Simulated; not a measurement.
# AgMgAs, a composed functional: a self-consistent calculation at fixed positions

Program: an electronic-structure code (development build), plane waves with its own PAW datasets. The cell is strained, with displaced atoms. It was generated, and needn't be a real material.

## Input

Lengths are in Å, energies in eV and positions fractional. Keys for the starting density, mixing and convergence are left out.

```yaml
crystal:
  lattice:
    - [0.120309, 3.178735, 3.258017]
    - [3.084485, 0.094406, 3.283919]
    - [3.088428, 3.20858, 0.090463]
  atoms:
    - { symbol: Ag, position: [0.280319, 0.252069, 0.300669] }
    - { symbol: Mg, position: [0.039558, 0.98485, 0.972836] }
    - { symbol: As, position: [0.418221, 0.562963, 0.470509] }
kpoints:
  mp_grid: { grid: [5, 5, 5], shift: [0.5, 0.0, 0.0] }
magnetization:
  spin_polarized: false
scf:
  occupations: { method: fermi_dirac }
  lower_state_search: "off"
hamiltonian:
  pseudopotentials: { kind: paw }
  xc: { exchange: { rpbe: 0.25, rpw86: 0.75 }, correlation: pbe }
basis:
  ecutwfc: 420
```

## Result

- Free energy: -14440.7207 eV per cell, -4813.5736 eV per atom (its zero depends on the PAW datasets)
- Energy extrapolated to zero smearing: -14440.7124 eV per cell
- Valence electrons: 44
- k-points at the start of the run: 63
- Spin: not polarised

Electrons near each atom are the smooth valence density's integral over a sphere (radii in Å: Ag 1.40, Mg 1.40, As 1.40). The spheres may overlap, only waves up to 11 Å⁻¹ are summed, and the values aren't ionic charges.

| Atom | Electrons |
|---|---|
| Ag 1 | 18.36 |
| Mg 2 | 9.01 |
| As 3 | 14.19 |

Long-wave Fourier components of the smooth valence density, as the integral over the cell of the density times exp(-iG·r), in electrons:

| h k l | d, Å | Re | Im |
|---|---|---|---|
| 1 1 1 | 3.732 | 3.95 | 9.20 |
| 0 0 1 | 3.594 | -7.99 | -14.2 |
| 0 1 0 | 3.584 | -2.99 | -9.03 |
| 1 0 0 | 3.542 | -5.00 | -21.1 |
| 1 1 0 | 3.224 | 4.70 | 2.81 |
| 1 0 1 | 3.144 | 3.76 | 12.5 |
| 0 1 1 | 3.023 | 4.73 | 3.92 |
| 2 1 1 | 2.273 | 18.9 | -2.00 |
| 1 2 1 | 2.247 | 22.3 | -4.97 |
| 0 1 -1 | 2.230 | 21.8 | -1.88 |
| 1 1 2 | 2.224 | 19.3 | -2.30 |
| 1 0 -1 | 2.166 | 21.9 | 1.18 |
| 1 -1 0 | 2.137 | 19.2 | 2.32 |
| 2 2 1 | 1.966 | -6.14 | -9.67 |

This state isn't known to be the ground state.
